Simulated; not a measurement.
# CoS4W2, PBE: a self-consistent calculation at fixed positions

Program: an electronic-structure code (development build), plane waves with its own PAW datasets. The cell is a known structure type with other elements put in, then strained and with its atoms displaced. It was generated, and needn't be a real material.

## Input

Lengths are in Å, energies in eV and positions fractional. Keys for the starting density, mixing and convergence are left out.

```yaml
crystal:
  lattice:
    - [-0.001673, 3.202397, 0.02136]
    - [3.63402, -1.569437, 5.04866]
    - [2.796887, -0.035103, -5.0547]
  atoms:
    - { symbol: Co, position: [0.983859, 0.010457, 0.00988], spin: 3, spin_axis: [0.43492, 0.44393, -0.78344] }
    - { symbol: S, position: [0.323886, 0.703839, 0.003619] }
    - { symbol: S, position: [0.613796, 0.285189, 0.988998] }
    - { symbol: S, position: [0.111335, 0.213356, 0.458496] }
    - { symbol: S, position: [0.920319, 0.804109, 0.563066] }
    - { symbol: W, position: [0.216383, 0.5147, 0.302891], spin: 1, spin_axis: [-0.43117, 0.45046, 0.78178] }
    - { symbol: W, position: [0.770022, 0.484153, 0.699594], spin: 1, spin_axis: [0.43492, 0.44393, -0.78344] }
kpoints:
  mp_grid: { grid: [6, 3, 4], shift: [0.5, 0.0, 0.5] }
magnetization:
  noncollinear: true
  spin_orbit: false
scf:
  occupations: { method: fermi_dirac, width: 0.0358 }
hamiltonian:
  pseudopotentials: { kind: paw }
  xc: pbe
basis:
  ecutwfc: 420
```

## Result

- Free energy: -29506.2845 eV per cell, -4215.1835 eV per atom (its zero depends on the PAW datasets)
- Energy extrapolated to zero smearing: -29506.2764 eV per cell
- Valence electrons: 69
- k-points at the start of the run: 36
- Spin: spinor wavefunctions
- Total spin moment of the cell: about (0.6, 0.6, -1.0) μB

Electrons near each atom are the smooth valence density's integral over a sphere (radii in Å: Co 1.39, S 1.32, W 1.40). The spheres may overlap, only waves up to 11 Å⁻¹ are summed, and the values aren't ionic charges. The spin moments are the program's own, under a smooth weight round each atom that overlaps its neighbours', so an atom can show some of a neighbour's spin and they needn't add up to the total.

| Atom | Electrons | Spin moment (x, y, z), μB |
|---|---|---|
| Co 1 | 16.79 | 0.51, 0.52, -0.92 |
| S 2 | 5.80 | 0.02, 0.02, -0.03 |
| S 3 | 5.75 | 0.02, 0.02, -0.04 |
| S 4 | 5.79 | 0.01, 0.01, -0.02 |
| S 5 | 5.67 | 0.01, 0.01, -0.02 |
| W 6 | 12.88 | 0.00, 0.00, 0.00 |
| W 7 | 13.04 | 0.01, 0.01, -0.01 |

Long-wave Fourier components of the smooth valence density, as its integral over the cell times exp(-iG·r), in electrons:

| h k l | d, Å | Re | Im |
|---|---|---|---|
| 0 1 0 | 5.628 | -7.05 | -1.32 |
| 0 0 1 | 5.220 | 8.55 | -0.10 |
| 0 1 -1 | 5.056 | 17.8 | -0.02 |
| 0 1 1 | 3.204 | 14.9 | -1.37 |
| 0 2 -1 | 3.091 | 11.4 | -1.40 |
| 1 0 0 | 3.084 | 16.5 | 0.31 |
| 1 -1 0 | 3.075 | 9.46 | 1.25 |
| 0 1 -2 | 2.886 | 20.8 | 0.81 |
| 1 0 -1 | 2.815 | 18.6 | 2.18 |
| 0 2 0 | 2.814 | 17.5 | -1.35 |
| 1 -1 1 | 2.786 | 20.5 | 1.46 |
| 0 0 2 | 2.610 | 8.93 | -1.53 |
| 1 -1 -1 | 2.532 | -4.41 | 1.76 |
| 0 2 -2 | 2.528 | -5.73 | -0.51 |

This state isn't known to be the ground state.
